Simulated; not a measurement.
# S2Au3Cs, a composed functional: a self-consistent calculation at fixed positions

Program: an electronic-structure code (development build), plane waves with its own PAW datasets. The cell is a known structure type with other elements put in, then strained and with its atoms displaced. It was generated, and needn't be a real material.

## Input

Lengths are in Å, energies in eV and positions fractional. Keys for the starting density, mixing and convergence are left out.

```yaml
crystal:
  lattice:
    - [6.090289, -0.015, 0.033185]
    - [-3.058135, 5.246718, 0.002268]
    - [0.0275, 0.018047, 5.070601]
  atoms:
    - { symbol: S, position: [0.675015, 0.327732, 0.303394] }
    - { symbol: S, position: [0.341176, 0.667822, 0.681165] }
    - { symbol: Au, position: [0.497433, 0.994243, 0.998881] }
    - { symbol: Au, position: [0.980526, 0.486909, 0.008358] }
    - { symbol: Au, position: [0.525926, 0.507386, 0.007667] }
    - { symbol: Cs, position: [0.995951, 0.002564, 0.503413] }
kpoints:
  mp_grid: { grid: [4, 4, 4], shift: [0.5, 0.5, 0.5] }
magnetization:
  spin_polarized: false
scf:
  occupations: { method: gaussian, width: 0.1765 }
  lower_state_search: "off"
hamiltonian:
  pseudopotentials: { kind: paw }
  xc: { exchange: { b88: 0.61, slater: 0.39 }, correlation: pbe }
basis:
  ecutwfc: 420
```

## Result

- Free energy: -46449.4948 eV per cell, -7741.5825 eV per atom (its zero depends on the PAW datasets)
- Energy extrapolated to zero smearing: -46449.4948 eV per cell
- Valence electrons: 78
- k-points at the start of the run: 32
- Spin: not polarised

Electrons near each atom are the smooth valence density's integral over a sphere (radii in Å: S 1.32, Au 1.40, Cs 1.40). The spheres may overlap, only waves up to 11 Å⁻¹ are summed, and the values aren't ionic charges.

| Atom | Electrons |
|---|---|
| S 1 | 5.66 |
| S 2 | 5.33 |
| Au 3 | 17.92 |
| Au 4 | 17.99 |
| Au 5 | 17.90 |
| Cs 6 | 6.68 |

Long-wave Fourier components of the smooth valence density, as the integral over the cell of the density times exp(-iG·r), in electrons:

| h k l | d, Å | Re | Im |
|---|---|---|---|
| 1 -1 0 | 5.277 | -14.9 | -1.61 |
| 1 0 0 | 5.254 | -14.5 | 4.68 |
| 0 1 0 | 5.239 | -14.4 | -0.13 |
| 0 0 1 | 5.070 | 38.2 | -1.50 |
| 1 0 1 | 3.672 | -10.8 | 3.46 |
| 1 -1 1 | 3.667 | -21.9 | -1.92 |
| 0 1 1 | 3.657 | -21.8 | 1.34 |
| 1 -1 -1 | 3.646 | -11.0 | -2.84 |
| 0 1 -1 | 3.630 | -10.8 | -1.71 |
| 1 0 -1 | 3.625 | -21.7 | 4.02 |
| 2 -1 0 | 3.045 | -3.01 | 0.90 |
| 1 -2 0 | 3.036 | -3.60 | 0.76 |
| 1 1 0 | 3.023 | -3.62 | -5.63 |
| 2 -2 0 | 2.638 | 31.0 | -1.55 |

This state isn't known to be the ground state.
